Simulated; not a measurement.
# Ti4P4, PBE: a self-consistent calculation at fixed positions

Program: an electronic-structure code (development build), plane waves with its own PAW datasets. The cell is strained, with displaced atoms. It was generated, and needn't be a real material.

## Input

Lengths are in Å, energies in eV and positions fractional. Keys for the starting density, mixing and convergence are left out.

```yaml
crystal:
  lattice:
    - [3.330403, 0.049198, -0.010185]
    - [-1.622594, 2.996762, -0.008912]
    - [-0.034066, -0.054086, 11.229362]
  atoms:
    - { symbol: Ti, position: [0.33644, 0.670957, 0.138047] }
    - { symbol: Ti, position: [0.663963, 0.321682, 0.632195] }
    - { symbol: Ti, position: [0.309746, 0.675951, 0.369154] }
    - { symbol: Ti, position: [0.665574, 0.36865, 0.887854] }
    - { symbol: P, position: [0.043964, 0.029364, 0.993467] }
    - { symbol: P, position: [0.983012, 0.986829, 0.495647] }
    - { symbol: P, position: [0.599546, 0.329395, 0.23826] }
    - { symbol: P, position: [0.385926, 0.660025, 0.743148] }
kpoints:
  mp_grid: { grid: [6, 6, 2], shift: [0.0, 0.5, 0.5] }
magnetization:
  spin_polarized: false
scf:
  occupations: { method: fermi_dirac }
  lower_state_search: "off"
hamiltonian:
  pseudopotentials: { kind: paw }
  xc: pbe
basis:
  ecutwfc: 420
```

## Result

- Free energy: -13027.8204 eV per cell, -1628.4775 eV per atom (its zero depends on the PAW datasets)
- Energy extrapolated to zero smearing: -13027.7528 eV per cell
- Valence electrons: 68
- k-points at the start of the run: 36
- Spin: not polarised

Electrons near each atom are the smooth valence density's integral over a sphere (radii in Å: Ti 1.40, P 1.39). The spheres may overlap, only waves up to 11 Å⁻¹ are summed, and the values aren't ionic charges.

| Atom | Electrons |
|---|---|
| Ti 1 | 11.67 |
| Ti 2 | 11.48 |
| Ti 3 | 11.40 |
| Ti 4 | 11.51 |
| P 5 | 5.12 |
| P 6 | 4.96 |
| P 7 | 5.37 |
| P 8 | 5.12 |

Long-wave Fourier components of the smooth valence density, as its integral over the cell times exp(-iG·r), in electrons:

| h k l | d, Å | Re | Im |
|---|---|---|---|
| 0 0 1 | 11.229 | 0.76 | -1.19 |
| 0 0 2 | 5.614 | -1.73 | -0.35 |
| 0 0 3 | 3.743 | 1.46 | 2.86 |
| 0 1 0 | 3.020 | -13.3 | 0.77 |
| 1 0 0 | 2.952 | -13.2 | -0.94 |
| 0 1 -1 | 2.924 | -16.5 | -0.06 |
| 0 1 1 | 2.910 | 13.1 | -1.14 |
| 1 -1 0 | 2.881 | -11.3 | -1.45 |
| 1 0 -1 | 2.862 | 14.8 | 0.76 |
| 1 0 1 | 2.848 | -16.7 | 0.42 |
| 0 0 4 | 2.807 | -20.5 | 6.00 |
| 1 -1 -1 | 2.791 | -11.9 | -3.15 |
| 1 -1 1 | 2.790 | 15.7 | 0.81 |
| 0 1 -2 | 2.670 | 5.78 | -0.72 |

This state isn't known to be the ground state.
